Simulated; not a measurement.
# Au4Er2Si4, PBE: a self-consistent calculation at fixed positions

Program: an electronic-structure code (development build), plane waves with its own PAW datasets. The cell is disordered. It was generated, and needn't be a real material.

## Input

Lengths are in Å, energies in eV and positions fractional. Keys for the starting density, mixing and convergence are left out.

```yaml
crystal:
  lattice:
    - [6.038523, 0.18246, -1.054391]
    - [1.210873, 5.789211, -0.040689]
    - [0.165311, -0.887345, 5.977861]
  atoms:
    - { symbol: Au, position: [0.69398, 0.348442, 0.288247] }
    - { symbol: Au, position: [0.863758, 0.951875, 0.834576] }
    - { symbol: Au, position: [0.972841, 0.5195, 0.626339] }
    - { symbol: Au, position: [0.270861, 0.549678, 0.374119] }
    - { symbol: Er, position: [0.576322, 0.440542, 0.799428] }
    - { symbol: Er, position: [0.220436, 0.20393, 0.974288] }
    - { symbol: Si, position: [0.911769, 0.641701, 0.097314] }
    - { symbol: Si, position: [0.489376, 0.895187, 0.663163] }
    - { symbol: Si, position: [0.872399, 0.94391, 0.408994] }
    - { symbol: Si, position: [0.241319, 0.969121, 0.343411] }
kpoints:
  mp_grid: { grid: [3, 3, 3], shift: [0.5, 0.0, 0.5] }
magnetization:
  spin_polarized: false
scf:
  occupations: { method: fermi_dirac }
  lower_state_search: "off"
hamiltonian:
  pseudopotentials: { kind: paw }
  xc: pbe
basis:
  ecutwfc: 420
```

## Result

- Free energy: -79312.5737 eV per cell, -7931.2574 eV per atom (its zero depends on the PAW datasets)
- Energy extrapolated to zero smearing: -79311.9979 eV per cell
- Valence electrons: 136
- k-points at the start of the run: 14
- Spin: not polarised

Electrons near each atom are the smooth valence density's integral over a sphere (radii in Å: Au 1.40, Er 1.40, Si 1.40). The spheres may overlap, only waves up to 11 Å⁻¹ are summed, and the values aren't ionic charges.

| Atom | Electrons |
|---|---|
| Au 1 | 17.89 |
| Au 2 | 18.02 |
| Au 3 | 17.97 |
| Au 4 | 18.04 |
| Er 5 | 20.05 |
| Er 6 | 20.09 |
| Si 7 | 3.37 |
| Si 8 | 3.40 |
| Si 9 | 3.34 |
| Si 10 | 3.41 |

Long-wave Fourier components of the smooth valence density, as its integral over the cell times exp(-iG·r), in electrons:

| h k l | d, Å | Re | Im |
|---|---|---|---|
| 0 0 1 | 5.940 | 2.92 | 16.5 |
| 1 0 0 | 5.924 | 7.54 | 4.94 |
| 0 1 0 | 5.715 | -32.3 | -21.4 |
| 1 1 0 | 4.642 | 11.6 | 11.9 |
| 1 0 -1 | 4.467 | 10.7 | -9.75 |
| 0 1 -1 | 4.378 | 29.1 | -22.9 |
| 1 1 -1 | 4.041 | -4.74 | 1.93 |
| 1 0 1 | 3.966 | -15.8 | 4.38 |
| 0 1 1 | 3.900 | 19.7 | -12.8 |
| 1 -1 0 | 3.731 | 15.0 | -10.4 |
| 1 1 1 | 3.366 | -6.69 | -16.8 |
| 1 -1 1 | 3.160 | 38.6 | 12.9 |
| 1 -1 -1 | 3.159 | 29.1 | -25.7 |
| 0 0 2 | 2.970 | -14.6 | 28.3 |

This state isn't known to be the ground state.
